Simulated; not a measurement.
# I6PdRb2, a composed functional: a self-consistent calculation at fixed positions

Program: an electronic-structure code (development build), plane waves with its own PAW datasets. The cell matches entry 1526585 of the Crystallography Open Database, at 1.032 times its volume per atom.

## Input

Lengths are in Å, energies in eV and positions fractional. Keys for the starting density, mixing and convergence are left out.

```yaml
crystal:
  lattice:
    - [0.0, 5.65215022, 5.65215022]
    - [5.65215022, 0.0, 5.65215022]
    - [5.65215022, 5.65215022, 0.0]
  atoms:
    - { symbol: I, position: [0.762, 0.238, 0.238] }
    - { symbol: I, position: [0.238, 0.762, 0.238] }
    - { symbol: I, position: [0.238, 0.762, 0.762] }
    - { symbol: I, position: [0.762, 0.238, 0.762] }
    - { symbol: I, position: [0.238, 0.238, 0.762] }
    - { symbol: I, position: [0.762, 0.762, 0.238] }
    - { symbol: Pd, position: [0.0, 0.0, 0.0] }
    - { symbol: Rb, position: [0.25, 0.25, 0.25] }
    - { symbol: Rb, position: [0.75, 0.75, 0.75] }
kpoints:
  mp_grid: { grid: [3, 3, 3], shift: [0.0, 0.0, 0.0] }
magnetization:
  spin_polarized: false
scf:
  occupations: { method: fermi_dirac }
  lower_state_search: "off"
hamiltonian:
  pseudopotentials: { kind: paw }
  xc: { exchange: { rpw86: 0.77, rpbe: 0.23 }, correlation: lda }
basis:
  ecutwfc: 420
```

## Result

- Free energy: -59445.1394 eV per cell, -6605.0155 eV per atom (its zero depends on the PAW datasets)
- Energy extrapolated to zero smearing: -59445.1033 eV per cell
- Valence electrons: 138
- k-points at the start of the run: 4
- Spin: not polarised

Electrons near each atom are the smooth valence density's integral over a sphere (radii in Å: I 1.40, Pd 1.40, Rb 1.40). The spheres may overlap, only waves up to 11 Å⁻¹ are summed, and the values aren't ionic charges.

| Atom | Electrons |
|---|---|
| I 1 | 15.12 |
| I 2 | 15.12 |
| I 3 | 15.12 |
| I 4 | 15.12 |
| I 5 | 15.12 |
| I 6 | 15.12 |
| Pd 7 | 17.30 |
| Rb 8 | 7.44 |
| Rb 9 | 7.44 |

Long-wave Fourier components of the smooth valence density, as its integral over the cell times exp(-iG·r), in electrons:

| h k l | d, Å | Re | Im |
|---|---|---|---|
| 0 0 1 | 6.527 | 23.0 | 0.00 |
| 0 1 0 | 6.527 | 23.0 | 0.00 |
| 1 0 0 | 6.527 | 23.0 | 0.00 |
| 1 1 1 | 6.527 | 23.0 | 0.00 |
| 0 1 1 | 5.652 | 31.0 | 0.00 |
| 1 0 1 | 5.652 | 31.0 | 0.00 |
| 1 1 0 | 5.652 | 31.0 | 0.00 |
| 0 1 -1 | 3.997 | 0.38 | 0.00 |
| 1 0 -1 | 3.997 | 0.38 | 0.00 |
| 1 1 2 | 3.997 | 0.38 | 0.00 |
| 1 2 1 | 3.997 | 0.38 | 0.00 |
| 1 -1 0 | 3.997 | 0.38 | 0.00 |
| 2 1 1 | 3.997 | 0.38 | 0.00 |
| 0 1 2 | 3.408 | 11.1 | 0.00 |

This state isn't known to be the ground state.
